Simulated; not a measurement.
# ZnPtC6N6, r2SCAN: a self-consistent calculation at fixed positions

Program: an electronic-structure code (development build), plane waves with its own PAW datasets. The cell is strained, with displaced atoms. It was generated, and needn't be a real material.

## Input

Lengths are in Å, energies in eV and positions fractional. Keys for the starting density, mixing and convergence are left out.

```yaml
crystal:
  lattice:
    - [0.03269406, 5.33257018, 5.25543161]
    - [5.29944617, 0.1057988, 5.18232686]
    - [5.3189404, 5.27895967, 0.08630457]
  atoms:
    - { symbol: Zn, position: [0.51118065, 0.5094586, 0.49262664] }
    - { symbol: Pt, position: [0.99272776, 0.01282076, 0.01182858] }
    - { symbol: C, position: [0.19591271, 0.16078629, 0.83662135] }
    - { symbol: C, position: [0.80092242, 0.80715337, 0.18918554] }
    - { symbol: C, position: [0.82538889, 0.17038963, 0.17563907] }
    - { symbol: C, position: [0.20014548, 0.81564737, 0.79319314] }
    - { symbol: C, position: [0.19607833, 0.79821265, 0.23247831] }
    - { symbol: C, position: [0.79358014, 0.20932508, 0.81921166] }
    - { symbol: "N", position: [0.27292649, 0.31349835, 0.69275217] }
    - { symbol: "N", position: [0.69961006, 0.70572423, 0.31076106] }
    - { symbol: "N", position: [0.70354812, 0.27816509, 0.32060184] }
    - { symbol: "N", position: [0.30591713, 0.6902478, 0.70059304] }
    - { symbol: "N", position: [0.285366, 0.7088214, 0.31558833] }
    - { symbol: "N", position: [0.70206534, 0.28451297, 0.70097124] }
kpoints:
  mp_grid: { grid: [3, 3, 3], shift: [0.0, 0.0, 0.5] }
magnetization:
  spin_polarized: false
scf:
  occupations: { method: fermi_dirac }
  lower_state_search: "off"
hamiltonian:
  pseudopotentials: { kind: paw }
  xc: r2scan
basis:
  ecutwfc: 500
```

## Result

- Free energy: -19666.0193 eV per cell, -1404.7157 eV per atom (its zero depends on the PAW datasets)
- Energy extrapolated to zero smearing: -19666.0193 eV per cell
- Valence electrons: 84
- k-points at the start of the run: 14
- Spin: not polarised

Electrons near each atom are the smooth valence density's integral over a sphere (radii in Å: Zn 1.40, Pt 1.40, C 1.06, N 1.02). The spheres may overlap, only waves up to 11 Å⁻¹ are summed, and the values aren't ionic charges.

| Atom | Electrons |
|---|---|
| Zn 1 | 11.55 |
| Pt 2 | 18.10 |
| C 3 | 4.62 |
| C 4 | 5.08 |
| C 5 | 4.53 |
| C 6 | 4.58 |
| C 7 | 5.68 |
| C 8 | 4.73 |
| N 9 | 5.13 |
| N 10 | 5.64 |
| N 11 | 4.91 |
| N 12 | 5.34 |
| N 13 | 6.07 |
| N 14 | 5.40 |

Long-wave Fourier components of the smooth valence density, as its integral over the cell times exp(-iG·r), in electrons:

| h k l | d, Å | Re | Im |
|---|---|---|---|
| 1 1 1 | 6.137 | 3.61 | -1.01 |
| 1 0 0 | 6.087 | 4.39 | 1.10 |
| 0 0 1 | 6.002 | 2.14 | -1.54 |
| 0 1 0 | 5.973 | 4.97 | -0.33 |
| 0 1 1 | 5.293 | 44.1 | -5.24 |
| 1 0 1 | 5.251 | 43.1 | -0.42 |
| 1 1 0 | 5.174 | 43.5 | -1.53 |
| 1 1 2 | 3.746 | 15.0 | -1.44 |
| 2 1 1 | 3.743 | 12.9 | -3.18 |
| 1 -1 0 | 3.709 | 13.5 | 3.06 |
| 1 2 1 | 3.704 | 14.4 | -5.62 |
| 1 0 -1 | 3.696 | 14.8 | 1.69 |
| 0 1 -1 | 3.630 | 14.4 | -1.48 |
| 1 2 2 | 3.202 | 1.96 | -3.14 |

This state isn't known to be the ground state.
